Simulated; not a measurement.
# NdC2, a composed functional: a self-consistent calculation at fixed positions

Program: an electronic-structure code (development build), plane waves with its own PAW datasets. The cell is a known structure type with other elements put in, at an estimated volume. It was generated, and needn't be a real material.

## Input

Lengths are in Å, energies in eV and positions fractional. Keys for the starting density, mixing and convergence are left out.

```yaml
crystal:
  lattice:
    - [0.0, 3.874495, 0.0]
    - [3.874495, 0.0, 0.0]
    - [1.937248, 1.937248, -3.236297]
  atoms:
    - { symbol: Nd, position: [0.0, 0.0, 0.0] }
    - { symbol: C, position: [0.403, 0.403, 0.194] }
    - { symbol: C, position: [0.597, 0.597, 0.806] }
kpoints:
  mp_grid: { grid: [5, 5, 6], shift: [0.0, 0.0, 0.0] }
magnetization:
  spin_polarized: false
scf:
  occupations: { method: fermi_dirac }
  lower_state_search: "off"
hamiltonian:
  pseudopotentials: { kind: paw }
  xc: { exchange: { rpw86: 0.49, slater: 0.51 }, correlation: pbe }
basis:
  ecutwfc: 420
```

## Result

- Free energy: -7720.7214 eV per cell, -2573.5738 eV per atom (its zero depends on the PAW datasets)
- Energy extrapolated to zero smearing: -7720.4523 eV per cell
- Valence electrons: 22
- k-points at the start of the run: 48
- Spin: not polarised

Electrons near each atom are the smooth valence density's integral over a sphere (radii in Å: Nd 1.40, C 1.06). The spheres may overlap, only waves up to 11 Å⁻¹ are summed, and the values aren't ionic charges.

| Atom | Electrons |
|---|---|
| Nd 1 | 11.45 |
| C 2 | 4.25 |
| C 3 | 4.25 |

Long-wave Fourier components of the smooth valence density, as its integral over the cell times exp(-iG·r), in electrons:

| h k l | d, Å | Re | Im |
|---|---|---|---|
| 0 1 0 | 3.324 | 3.09 | 0.00 |
| 0 1 1 | 3.324 | 3.09 | 0.00 |
| 1 0 0 | 3.324 | 3.09 | 0.00 |
| 1 0 1 | 3.324 | 3.09 | 0.00 |
| 0 0 1 | 3.236 | 8.63 | 0.00 |
| 1 1 1 | 2.740 | 10.1 | 0.00 |
| 1 -1 0 | 2.740 | 10.1 | 0.00 |
| 1 1 0 | 2.091 | 4.45 | 0.00 |
| 1 1 2 | 2.091 | 4.45 | 0.00 |
| 1 -1 1 | 2.091 | 4.45 | 0.00 |
| 1 -1 -1 | 2.091 | 4.45 | 0.00 |
| 0 2 1 | 1.937 | 5.18 | 0.00 |
| 2 0 1 | 1.937 | 5.18 | 0.00 |
| 0 1 2 | 1.885 | 3.10 | 0.00 |

This state isn't known to be the ground state.
